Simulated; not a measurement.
# Bi, PBE: a self-consistent calculation at fixed positions

Program: an electronic-structure code (development build), plane waves with its own PAW datasets. The system is an isolated atom, molecule or cluster in a periodic box.

## Input

Lengths are in Å, energies in eV and positions fractional. Keys for the starting density, mixing and convergence are left out.

```yaml
crystal:
  lattice:
    - [6.194598, 0.0, 0.0]
    - [0.0, 5.385651, 0.0]
    - [0.0, 0.0, 5.375144]
  atoms:
    - { symbol: Bi, position: [0.016031, 0.001105, 0.224329] }
kpoints:
  mp_grid: { grid: [1, 1, 1], shift: [0.0, 0.0, 0.0] }
magnetization:
  spin_polarized: false
scf:
  occupations: { method: fermi_dirac }
  lower_state_search: "off"
hamiltonian:
  pseudopotentials: { kind: paw }
  xc: pbe
basis:
  ecutwfc: 420
```

## Result

- Free energy: -12392.4247 eV per cell, -12392.4247 eV per atom (its zero depends on the PAW datasets)
- Energy extrapolated to zero smearing: -12392.2264 eV per cell
- Valence electrons: 15
- k-points at the start of the run: 1
- Spin: not polarised

Electrons near each atom are the smooth valence density's integral over a sphere (radii in Å: Bi 1.40). The spheres may overlap, only waves up to 11 Å⁻¹ are summed, and the values aren't ionic charges.

| Atom | Electrons |
|---|---|
| Bi 1 | 12.69 |

Long-wave Fourier components of the smooth valence density, as its integral over the cell times exp(-iG·r), in electrons:

| h k l | d, Å | Re | Im |
|---|---|---|---|
| 1 0 0 | 6.195 | 12.4 | -1.25 |
| 0 1 0 | 5.386 | 12.0 | -0.08 |
| 0 0 1 | 5.375 | 1.92 | -11.8 |
| 1 1 0 | 4.064 | 10.2 | -1.10 |
| 1 -1 0 | 4.064 | 10.2 | -0.96 |
| 1 0 1 | 4.060 | 0.62 | -10.2 |
| 1 0 -1 | 4.060 | 2.65 | 9.88 |
| 0 1 1 | 3.804 | 1.52 | -9.76 |
| 0 1 -1 | 3.804 | 1.65 | 9.74 |
| 1 1 1 | 3.242 | 0.46 | -8.57 |
| 1 1 -1 | 3.242 | 2.28 | 8.27 |
| 1 -1 1 | 3.242 | 0.58 | -8.56 |
| 1 -1 -1 | 3.242 | 2.16 | 8.30 |
| 2 0 0 | 3.097 | 7.74 | -1.58 |

This state isn't known to be the ground state.
